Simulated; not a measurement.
# Te3Ag, LDA: a self-consistent calculation at fixed positions

Program: an electronic-structure code (development build), plane waves with its own PAW datasets. The system is an isolated atom, molecule or cluster in a periodic box.

## Input

Lengths are in Å, energies in eV and positions fractional. Keys for the starting density, mixing and convergence are left out.

```yaml
crystal:
  lattice:
    - [15.149264, 0.0, 0.0]
    - [0.0, 15.149264, 0.0]
    - [0.0, 0.0, 15.149264]
  atoms:
    - { symbol: Te, position: [0.444767429, 0.5, 0.67762098] }
    - { symbol: Te, position: [0.624927754, 0.359297611, 0.475063397] }
    - { symbol: Ag, position: [0.5, 0.5, 0.5] }
    - { symbol: Te, position: [0.624927754, 0.640702389, 0.475063397] }
kpoints:
  mp_grid: { grid: [1, 1, 1], shift: [0.0, 0.0, 0.0] }
magnetization:
  spin_polarized: false
scf:
  occupations: { method: fermi_dirac }
  lower_state_search: "off"
hamiltonian:
  pseudopotentials: { kind: paw }
  xc: lda
basis:
  ecutwfc: 420
```

## Result

- Free energy: -27931.9408 eV per cell, -6982.9852 eV per atom (its zero depends on the PAW datasets)
- Energy extrapolated to zero smearing: -27931.6438 eV per cell
- Valence electrons: 67
- k-points at the start of the run: 1
- Spin: not polarised

Electrons near each atom are the smooth valence density's integral over a sphere (radii in Å: Te 1.40, Ag 1.40). The spheres may overlap, only waves up to 11 Å⁻¹ are summed, and the values aren't ionic charges.

| Atom | Electrons |
|---|---|
| Te 1 | 13.87 |
| Te 2 | 13.85 |
| Ag 3 | 17.86 |
| Te 4 | 13.85 |

Long-wave Fourier components of the smooth valence density, as its integral over the cell times exp(-iG·r), in electrons:

| h k l | d, Å | Re | Im |
|---|---|---|---|
| 0 0 1 | 15.149 | -56.3 | 9.18 |
| 0 1 0 | 15.149 | -54.0 | 0.00 |
| 1 0 0 | 15.149 | -55.3 | 16.8 |
| 0 1 1 | 10.712 | 44.0 | -10.7 |
| 0 1 -1 | 10.712 | 44.0 | 10.7 |
| 1 0 1 | 10.712 | 53.7 | -28.4 |
| 1 0 -1 | 10.712 | 37.8 | -9.42 |
| 1 1 0 | 10.712 | 46.2 | -8.53 |
| 1 -1 0 | 10.712 | 46.2 | -8.53 |
| 1 1 1 | 8.746 | -43.8 | 21.4 |
| 1 1 -1 | 8.746 | -30.6 | 0.49 |
| 1 -1 1 | 8.746 | -43.8 | 21.4 |
| 1 -1 -1 | 8.746 | -30.6 | 0.49 |
| 0 0 2 | 7.575 | 36.2 | -2.63 |

This state isn't known to be the ground state.
